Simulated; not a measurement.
# Rb2Cu6S4, PBE: a self-consistent calculation at fixed positions

Program: an electronic-structure code (development build), plane waves with its own PAW datasets. The cell is strained, with displaced atoms. It was generated, and needn't be a real material.

## Input

Lengths are in Å, energies in eV and positions fractional. Keys for the starting density, mixing and convergence are left out.

```yaml
crystal:
  lattice:
    - [0.000998, 3.935606, 0.011884]
    - [7.422229, -1.965927, -0.003843]
    - [3.169049, -0.022545, -7.787044]
  atoms:
    - { symbol: Rb, position: [0.092335, 0.246166, 0.965485] }
    - { symbol: Rb, position: [0.83975, 0.703386, 0.05109] }
    - { symbol: Cu, position: [0.605444, 0.192183, 0.368372] }
    - { symbol: Cu, position: [0.437486, 0.818291, 0.64082] }
    - { symbol: Cu, position: [0.670652, 0.391094, 0.55186] }
    - { symbol: Cu, position: [0.361536, 0.648241, 0.452268] }
    - { symbol: Cu, position: [0.064562, 0.116295, 0.598014] }
    - { symbol: Cu, position: [0.969343, 0.863246, 0.398739] }
    - { symbol: S, position: [0.527215, 0.941597, 0.25116] }
    - { symbol: S, position: [0.531163, 0.031577, 0.753837] }
    - { symbol: S, position: [0.199345, 0.37295, 0.324704] }
    - { symbol: S, position: [0.860482, 0.642509, 0.651322] }
kpoints:
  mp_grid: { grid: [5, 3, 3], shift: [0.0, 0.0, 0.5] }
magnetization:
  spin_polarized: false
scf:
  occupations: { method: fermi_dirac }
  lower_state_search: "off"
hamiltonian:
  pseudopotentials: { kind: paw }
  xc: pbe
basis:
  ecutwfc: 420
```

## Result

- Free energy: -49898.5500 eV per cell, -4158.2125 eV per atom (its zero depends on the PAW datasets)
- Energy extrapolated to zero smearing: -49898.5445 eV per cell
- Valence electrons: 156
- k-points at the start of the run: 23
- Spin: not polarised

Electrons near each atom are the smooth valence density's integral over a sphere (radii in Å: Rb 1.40, Cu 1.40, S 1.32). The spheres may overlap, only waves up to 11 Å⁻¹ are summed, and the values aren't ionic charges.

| Atom | Electrons |
|---|---|
| Rb 1 | 7.48 |
| Rb 2 | 7.48 |
| Cu 3 | 18.69 |
| Cu 4 | 18.89 |
| Cu 5 | 18.52 |
| Cu 6 | 18.84 |
| Cu 7 | 18.71 |
| Cu 8 | 19.05 |
| S 9 | 5.55 |
| S 10 | 5.53 |
| S 11 | 5.38 |
| S 12 | 5.58 |

Long-wave Fourier components of the smooth valence density, as its integral over the cell times exp(-iG·r), in electrons:

| h k l | d, Å | Re | Im |
|---|---|---|---|
| 0 0 1 | 7.788 | -78.2 | -0.39 |
| 0 1 0 | 6.876 | 15.5 | 5.06 |
| 0 1 1 | 6.514 | -6.07 | -2.21 |
| 0 1 -1 | 4.398 | -2.22 | -5.62 |
| 0 1 2 | 4.118 | -14.1 | 1.62 |
| 0 0 2 | 3.894 | 29.7 | -1.48 |
| 1 0 0 | 3.786 | -11.3 | 4.54 |
| 1 -1 0 | 3.781 | -2.11 | -0.40 |
| 0 2 1 | 3.702 | 8.43 | 2.72 |
| 1 -1 -1 | 3.558 | 13.6 | 2.84 |
| 1 0 1 | 3.545 | 20.9 | -1.80 |
| 0 2 0 | 3.438 | -27.7 | -0.24 |
| 1 0 -1 | 3.281 | 8.26 | 0.99 |
| 1 -1 1 | 3.264 | -3.72 | 4.02 |

This state isn't known to be the ground state.
